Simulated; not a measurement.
# Ni6C2F6, PBE: a self-consistent calculation at fixed positions

Program: an electronic-structure code (development build), plane waves with its own PAW datasets. The cell is a known structure type with other elements put in, at an estimated volume. It was generated, and needn't be a real material.

## Input

Lengths are in Å, energies in eV and positions fractional. Keys for the starting density, mixing and convergence are left out.

```yaml
crystal:
  lattice:
    - [3.88830016, 0.0, 3.88830016]
    - [0.0, 3.88830016, 0.0]
    - [3.88830016, 0.0, -3.88830016]
  atoms:
    - { symbol: Ni, position: [0.25, 0.5, 0.75], spin: 2.0 }
    - { symbol: Ni, position: [0.75, 0.5, 0.25], spin: 2.0 }
    - { symbol: Ni, position: [0.0, 0.0, 0.5], spin: 2.0 }
    - { symbol: Ni, position: [0.5, 0.0, 0.0], spin: 2.0 }
    - { symbol: Ni, position: [0.25, 0.5, 0.25], spin: 2.0 }
    - { symbol: Ni, position: [0.75, 0.5, 0.75], spin: -2.0 }
    - { symbol: C, position: [0.0, 0.5, 0.5], spin: 0.0 }
    - { symbol: C, position: [0.5, 0.5, 0.0], spin: 0.0 }
    - { symbol: F, position: [0.25, 0.0, 0.25], spin: 0.0 }
    - { symbol: F, position: [0.75, 0.0, 0.75], spin: 0.0 }
    - { symbol: F, position: [0.0, 0.5, 0.0], spin: 0.0 }
    - { symbol: F, position: [0.5, 0.5, 0.5], spin: 0.0 }
    - { symbol: F, position: [0.25, 0.0, 0.75], spin: 0.0 }
    - { symbol: F, position: [0.75, 0.0, 0.25], spin: 0.0 }
kpoints:
  mp_grid: { grid: [4, 5, 4], shift: [0.0, 0.5, 0.0] }
magnetization:
  spin_polarized: true
  magnetic_field: -5.37
scf:
  occupations: { method: fermi_dirac }
hamiltonian:
  pseudopotentials: { kind: paw }
  xc: pbe
basis:
  ecutwfc: 420
```

## Result

- Free energy: -40377.0526 eV per cell, -2884.0752 eV per atom (its zero depends on the PAW datasets)
- Energy extrapolated to zero smearing: -40376.9326 eV per cell
- Valence electrons: 158
- k-points at the start of the run: 42 (the crystal's symmetry wasn't imposed)
- Spin: collinear
- Total spin moment of the cell: about 0.0 μB

Electrons near each atom are the smooth valence density's integral over a sphere (radii in Å: Ni 1.38, C 1.06, F 0.96). The spheres may overlap, only waves up to 11 Å⁻¹ are summed, and the values aren't ionic charges. The spin moments are the program's own, from other spheres that don't overlap.

| Atom | Electrons | Spin moment, μB |
|---|---|---|
| Ni 1 | 18.65 | -0.57 |
| Ni 2 | 18.65 | 0.57 |
| Ni 3 | 18.64 | -0.57 |
| Ni 4 | 18.64 | 0.56 |
| Ni 5 | 18.65 | 0.57 |
| Ni 6 | 18.65 | -0.57 |
| C 7 | 4.11 | 0.00 |
| C 8 | 4.11 | 0.00 |
| F 9 | 6.82 | 0.03 |
| F 10 | 6.82 | -0.03 |
| F 11 | 6.82 | 0.00 |
| F 12 | 6.82 | 0.00 |
| F 13 | 6.82 | -0.03 |
| F 14 | 6.82 | 0.03 |

Long-wave Fourier components of the smooth valence density, as its integral over the cell times exp(-iG·r), in electrons:

| h k l | d, Å | Re | Im |
|---|---|---|---|
| 0 1 0 | 3.888 | -24.0 | 0.00 |
| 1 0 1 | 3.888 | -24.0 | 0.00 |
| 1 0 -1 | 3.888 | -24.0 | 0.00 |
| 0 0 2 | 2.749 | -31.7 | 0.00 |
| 1 1 1 | 2.749 | -31.7 | 0.00 |
| 1 1 -1 | 2.749 | -31.7 | 0.00 |
| 1 -1 1 | 2.749 | -31.7 | 0.00 |
| 1 -1 -1 | 2.749 | -31.7 | 0.00 |
| 2 0 0 | 2.749 | -31.7 | 0.00 |
| 0 1 2 | 2.245 | 39.1 | 0.00 |
| 0 1 -2 | 2.245 | 39.1 | 0.00 |
| 2 1 0 | 2.245 | 39.1 | 0.00 |
| 2 -1 0 | 2.245 | 39.1 | 0.00 |
| 0 2 0 | 1.944 | 87.0 | 0.00 |

This state isn't known to be the ground state.
